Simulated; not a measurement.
# Si2Au2Yb2, PBE: a self-consistent calculation at fixed positions

Program: an electronic-structure code (development build), plane waves with its own PAW datasets. The cell is disordered. It was generated, and needn't be a real material.

## Input

Lengths are in Å, energies in eV and positions fractional. Keys for the starting density, mixing and convergence are left out.

```yaml
crystal:
  lattice:
    - [4.713622, -0.113034, 0.460839]
    - [0.607145, 5.227937, 0.451532]
    - [0.402293, 0.077842, 5.239688]
  atoms:
    - { symbol: Si, position: [0.043109, 0.114476, 0.97991] }
    - { symbol: Si, position: [0.532322, 0.256551, 0.167436] }
    - { symbol: Au, position: [0.620569, 0.929263, 0.852185] }
    - { symbol: Au, position: [0.263992, 0.871113, 0.39614] }
    - { symbol: Yb, position: [0.869194, 0.360503, 0.521962] }
    - { symbol: Yb, position: [0.143555, 0.608785, 0.950174] }
kpoints:
  mp_grid: { grid: [4, 4, 4], shift: [0.0, 0.5, 0.5] }
magnetization:
  spin_polarized: false
scf:
  occupations: { method: fermi_dirac }
  lower_state_search: "off"
hamiltonian:
  pseudopotentials: { kind: paw }
  xc: pbe
basis:
  ecutwfc: 420
```

## Result

- Free energy: -55161.2266 eV per cell, -9193.5378 eV per atom (its zero depends on the PAW datasets)
- Energy extrapolated to zero smearing: -55161.1218 eV per cell
- Valence electrons: 94
- k-points at the start of the run: 32
- Spin: not polarised

Electrons near each atom are the smooth valence density's integral over a sphere (radii in Å: Si 1.40, Au 1.40, Yb 1.40). The spheres may overlap, only waves up to 11 Å⁻¹ are summed, and the values aren't ionic charges.

| Atom | Electrons |
|---|---|
| Si 1 | 3.51 |
| Si 2 | 3.39 |
| Au 3 | 17.97 |
| Au 4 | 17.84 |
| Yb 5 | 22.09 |
| Yb 6 | 22.26 |

Long-wave Fourier components of the smooth valence density, as its integral over the cell times exp(-iG·r), in electrons:

| h k l | d, Å | Re | Im |
|---|---|---|---|
| 0 1 0 | 5.233 | -1.83 | 11.3 |
| 0 0 1 | 5.154 | -0.01 | 10.3 |
| 1 0 0 | 4.651 | 13.5 | -6.01 |
| 0 1 1 | 3.857 | -2.59 | 17.2 |
| 1 0 1 | 3.774 | -18.7 | -11.1 |
| 1 1 0 | 3.627 | 0.08 | -5.56 |
| 0 1 -1 | 3.512 | 0.59 | 19.9 |
| 1 -1 0 | 3.343 | -47.9 | 8.02 |
| 1 1 1 | 3.278 | -25.3 | 28.1 |
| 1 0 -1 | 3.202 | 6.29 | -10.1 |
| 1 -1 1 | 2.882 | -8.33 | 9.61 |
| 1 -1 -1 | 2.733 | 19.8 | 18.2 |
| 1 1 -1 | 2.729 | -3.53 | 50.2 |
| 0 2 0 | 2.617 | 5.50 | 17.8 |

This state isn't known to be the ground state.
